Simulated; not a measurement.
# BaSm2CoO5, PBEsol +U: a self-consistent calculation at fixed positions

Program: an electronic-structure code (development build), plane waves with its own PAW datasets. The cell matches entry 2002440 of the Crystallography Open Database, at 0.986 times its volume per atom.

## Input

Lengths are in Å, energies in eV and positions fractional. Keys for the starting density, mixing and convergence are left out.

```yaml
crystal:
  lattice:
    - [0.0, 5.875155, 0.0]
    - [3.770132, 0.0, 0.0]
    - [1.885066, 2.937577, -5.823898]
  atoms:
    - { symbol: Ba, position: [0.0, 0.0, 0.0] }
    - { symbol: Sm, position: [0.7033, 0.2033, 0.5934], spin: 5.0 }
    - { symbol: Sm, position: [0.2967, 0.7967, 0.4066], spin: 5.0 }
    - { symbol: Co, position: [0.5, 0.5, 0.0], spin: 3.0 }
    - { symbol: O, position: [0.5, 0.0, 0.0] }
    - { symbol: O, position: [0.11, 0.353, 0.294] }
    - { symbol: O, position: [0.596, 0.353, 0.294] }
    - { symbol: O, position: [0.89, 0.647, 0.706] }
    - { symbol: O, position: [0.404, 0.647, 0.706] }
kpoints:
  mp_grid: { grid: [4, 5, 3], shift: [0.5, 0.5, 0.5] }
magnetization:
  spin_polarized: true
scf:
  occupations: { method: fermi_dirac }
hamiltonian:
  pseudopotentials: { kind: paw }
  xc: pbesol
  hubbard:
    projectors: all-electron-ortho-atomic
    sites:
      - { species: Co, l: d, u_eff: 2.78 }
      - { species: Sm, l: f, u_eff: 4.44 }
      - { species: O, l: p, u_eff: 6.36 }
    double_counting: amf
basis:
  ecutwfc: 420
```

## Result

- Free energy: -30067.6335 eV per cell, -3340.8482 eV per atom (its zero depends on the PAW datasets)
- Energy extrapolated to zero smearing: -30067.6329 eV per cell
- Valence electrons: 89
- k-points at the start of the run: 30 (the crystal's symmetry wasn't imposed)
- Spin: collinear
- Total spin moment of the cell: about 3.0 μB

Electrons near each atom are the smooth valence density's integral over a sphere (radii in Å: Ba 1.40, Sm 1.40, Co 1.39, O 0.95). The spheres may overlap, only waves up to 11 Å⁻¹ are summed, and the values aren't ionic charges. The spin moments are the program's own, from other spheres that don't overlap.

| Atom | Electrons | Spin moment, μB |
|---|---|---|
| Ba 1 | 7.35 | 0.00 |
| Sm 2 | 13.77 | 0.96 |
| Sm 3 | 13.77 | 0.96 |
| Co 4 | 16.96 | 0.82 |
| O 5 | 5.76 | 0.00 |
| O 6 | 5.63 | 0.03 |
| O 7 | 5.63 | 0.03 |
| O 8 | 5.63 | 0.03 |
| O 9 | 5.63 | 0.03 |

Long-wave Fourier components of the smooth valence density, as its integral over the cell times exp(-iG·r), in electrons:

| h k l | d, Å | Re | Im |
|---|---|---|---|
| 0 0 1 | 5.824 | 0.29 | 0.00 |
| 1 0 0 | 5.246 | -21.9 | 0.00 |
| 1 0 1 | 5.246 | -21.8 | 0.00 |
| 0 1 0 | 3.587 | -10.2 | 0.00 |
| 0 1 1 | 3.587 | -10.2 | 0.00 |
| 1 0 -1 | 3.239 | 1.38 | 0.00 |
| 1 0 2 | 3.239 | 1.38 | 0.00 |
| 1 1 1 | 3.173 | -5.59 | 0.00 |
| 1 -1 0 | 3.173 | -5.57 | 0.00 |
| 2 0 1 | 2.938 | 19.1 | 0.00 |
| 0 0 2 | 2.912 | 11.3 | 0.00 |
| 1 1 0 | 2.786 | 23.9 | 0.00 |
| 1 -1 -1 | 2.786 | 23.9 | 0.00 |
| 1 1 2 | 2.786 | 23.9 | 0.00 |

This state isn't known to be the ground state. An open f shell has many self-consistent states, and a run often ends in a higher one.
